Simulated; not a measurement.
# Pt15Sr3, PBE: a self-consistent calculation at fixed positions

Program: an electronic-structure code (development build), plane waves with its own PAW datasets. The cell is a slab in vacuum. It was generated, and needn't be a real material.

## Input

Lengths are in Å, energies in eV and positions fractional. Keys for the starting density, mixing and convergence are left out.

```yaml
crystal:
  lattice:
    - [5.470235, 0.0, 0.0]
    - [0.025265, -4.484352, 0.0]
    - [0.0, 0.0, 22.30115]
  atoms:
    - { symbol: Pt, position: [0.049697, 0.47634, 0.178085] }
    - { symbol: Pt, position: [0.554647, 0.417483, 0.399805] }
    - { symbol: Pt, position: [0.066288, 0.358551, 0.606816] }
    - { symbol: Pt, position: [0.299994, 0.446555, 0.074488] }
    - { symbol: Pt, position: [0.818697, 0.414634, 0.28554] }
    - { symbol: Pt, position: [0.28257, 0.412467, 0.501982] }
    - { symbol: Pt, position: [0.829392, 0.505232, 0.079847] }
    - { symbol: Pt, position: [0.361963, 0.416974, 0.288444] }
    - { symbol: Pt, position: [0.817788, 0.43291, 0.489618] }
    - { symbol: Pt, position: [0.083331, 0.999475, 0.116148] }
    - { symbol: Pt, position: [0.594825, 0.939017, 0.321178] }
    - { symbol: Pt, position: [0.08024, 0.939192, 0.531191] }
    - { symbol: Pt, position: [0.571434, 0.95502, 0.037035] }
    - { symbol: Pt, position: [0.077822, 0.958508, 0.260965] }
    - { symbol: Pt, position: [0.531957, 0.949013, 0.461772] }
    - { symbol: Sr, position: [0.545508, 0.011889, 0.177153] }
    - { symbol: Sr, position: [0.075411, 0.934905, 0.39234] }
    - { symbol: Sr, position: [0.578081, 0.873197, 0.603095] }
kpoints:
  mp_grid: { grid: [4, 4, 1], shift: [0.5, 0.5, 0.0] }
magnetization:
  spin_polarized: false
scf:
  occupations: { method: fermi_dirac }
  lower_state_search: "off"
hamiltonian:
  pseudopotentials: { kind: paw }
  xc: pbe
basis:
  ecutwfc: 420
```

## Result

- Free energy: -198479.9840 eV per cell, -11026.6658 eV per atom (its zero depends on the PAW datasets)
- Energy extrapolated to zero smearing: -198479.7140 eV per cell
- Valence electrons: 300
- k-points at the start of the run: 8
- Spin: not polarised

Electrons near each atom are the smooth valence density's integral over a sphere (radii in Å: Pt 1.40, Sr 1.40). The spheres may overlap, only waves up to 11 Å⁻¹ are summed, and the values aren't ionic charges.

| Atom | Electrons |
|---|---|
| Pt 1 | 17.06 |
| Pt 2 | 17.12 |
| Pt 3 | 16.89 |
| Pt 4 | 16.95 |
| Pt 5 | 17.10 |
| Pt 6 | 17.16 |
| Pt 7 | 16.97 |
| Pt 8 | 17.06 |
| Pt 9 | 17.05 |
| Pt 10 | 17.05 |
| Pt 11 | 17.03 |
| Pt 12 | 17.09 |
| Pt 13 | 16.73 |
| Pt 14 | 16.98 |
| Pt 15 | 17.07 |
| Sr 16 | 8.10 |
| Sr 17 | 8.13 |
| Sr 18 | 7.98 |

Long-wave Fourier components of the smooth valence density, as its integral over the cell times exp(-iG·r), in electrons:

| h k l | d, Å | Re | Im |
|---|---|---|---|
| 0 0 1 | 22.301 | -57.1 | -127 |
| 0 0 2 | 11.151 | 41.4 | -40.0 |
| 0 0 3 | 7.434 | -16.7 | -11.0 |
| 0 0 4 | 5.575 | 17.7 | -59.7 |
| 1 0 0 | 5.470 | 8.27 | -7.55 |
| 1 0 1 | 5.313 | 8.81 | 3.47 |
| 1 0 -1 | 5.313 | 3.36 | -1.72 |
| 1 0 2 | 4.911 | -38.9 | -49.1 |
| 1 0 -2 | 4.911 | 7.59 | 49.1 |
| 0 1 0 | 4.484 | -13.3 | -22.2 |
| 0 0 5 | 4.460 | -53.1 | -33.9 |
| 1 0 3 | 4.406 | -22.4 | 53.3 |
| 1 0 -3 | 4.406 | -48.9 | -12.7 |
| 0 1 1 | 4.396 | -4.58 | 17.3 |

This state isn't known to be the ground state.
